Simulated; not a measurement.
# N2CrLi, LDA with spin-orbit coupling: a self-consistent calculation at fixed positions

Program: an electronic-structure code (development build), plane waves with its own PAW datasets. The cell is a known structure type with other elements put in, at an estimated volume. It was generated, and needn't be a real material.

## Input

Lengths are in Å, energies in eV and positions fractional. Keys for the starting density, mixing and convergence are left out.

```yaml
crystal:
  lattice:
    - [2.83058589, 0.0, 0.0]
    - [-1.41529345, 2.45135946, 0.0]
    - [-1.41529345, 0.81711949, 4.68831301]
  atoms:
    - { symbol: "N", position: [0.2417, 0.7583, 0.7251] }
    - { symbol: "N", position: [0.7583, 0.2417, 0.2749] }
    - { symbol: Cr, position: [0.5, 0.5, 0.5], spin: 3, spin_axis: [-0.28506, 0.16458, 0.94428] }
    - { symbol: Li, position: [0.0, 0.0, 0.0] }
kpoints:
  mp_grid: { grid: [7, 7, 4], shift: [0.0, 0.0, 0.0] }
magnetization:
  noncollinear: true
  spin_orbit: true
scf:
  occupations: { method: fermi_dirac }
hamiltonian:
  pseudopotentials: { kind: paw_fr }
  xc: lda
basis:
  ecutwfc: 420
```

## Result

- Free energy: -4274.5997 eV per cell, -1068.6499 eV per atom (its zero depends on the PAW datasets)
- Energy extrapolated to zero smearing: -4274.5658 eV per cell
- Valence electrons: 27
- k-points at the start of the run: 99
- Spin: spinor wavefunctions
- Total spin moment of the cell: about (-0.2, 0.1, 0.8) μB

Electrons near each atom are the smooth valence density's integral over a sphere (radii in Å: N 1.02, Cr 1.40, Li 1.40). The spheres may overlap, only waves up to 11 Å⁻¹ are summed, and the values aren't ionic charges. The spin moments are the program's own, under a smooth weight round each atom that overlaps its neighbours', so an atom can show some of a neighbour's spin and they needn't add up to the total.

| Atom | Electrons | Spin moment (x, y, z), μB |
|---|---|---|
| N 1 | 4.91 | -0.03, 0.02, 0.10 |
| N 2 | 4.91 | -0.03, 0.02, 0.10 |
| Cr 3 | 14.84 | -0.24, 0.14, 0.81 |
| Li 4 | 3.79 | 0.00, 0.00, 0.00 |

Long-wave Fourier components of the smooth valence density, as its integral over the cell times exp(-iG·r), in electrons:

| h k l | d, Å | Re | Im |
|---|---|---|---|
| 0 0 1 | 4.688 | -10.5 | 0.00 |
| 1 -1 -1 | 2.415 | -5.93 | 0.00 |
| 0 1 0 | 2.415 | -5.93 | 0.00 |
| 1 0 0 | 2.415 | -5.93 | 0.00 |
| 0 0 2 | 2.344 | 4.32 | 0.00 |
| 1 -1 0 | 2.315 | 4.08 | 0.00 |
| 0 1 1 | 2.315 | 4.08 | 0.00 |
| 1 0 -1 | 2.315 | 4.08 | 0.00 |
| 1 -1 -2 | 2.011 | 12.1 | 0.00 |
| 0 1 -1 | 2.011 | 12.1 | 0.00 |
| 1 0 1 | 2.011 | 12.1 | 0.00 |
| 1 -1 1 | 1.848 | -3.62 | 0.00 |
| 1 0 -2 | 1.848 | -3.62 | 0.00 |
| 0 1 2 | 1.848 | -3.62 | 0.00 |

This state isn't known to be the ground state.
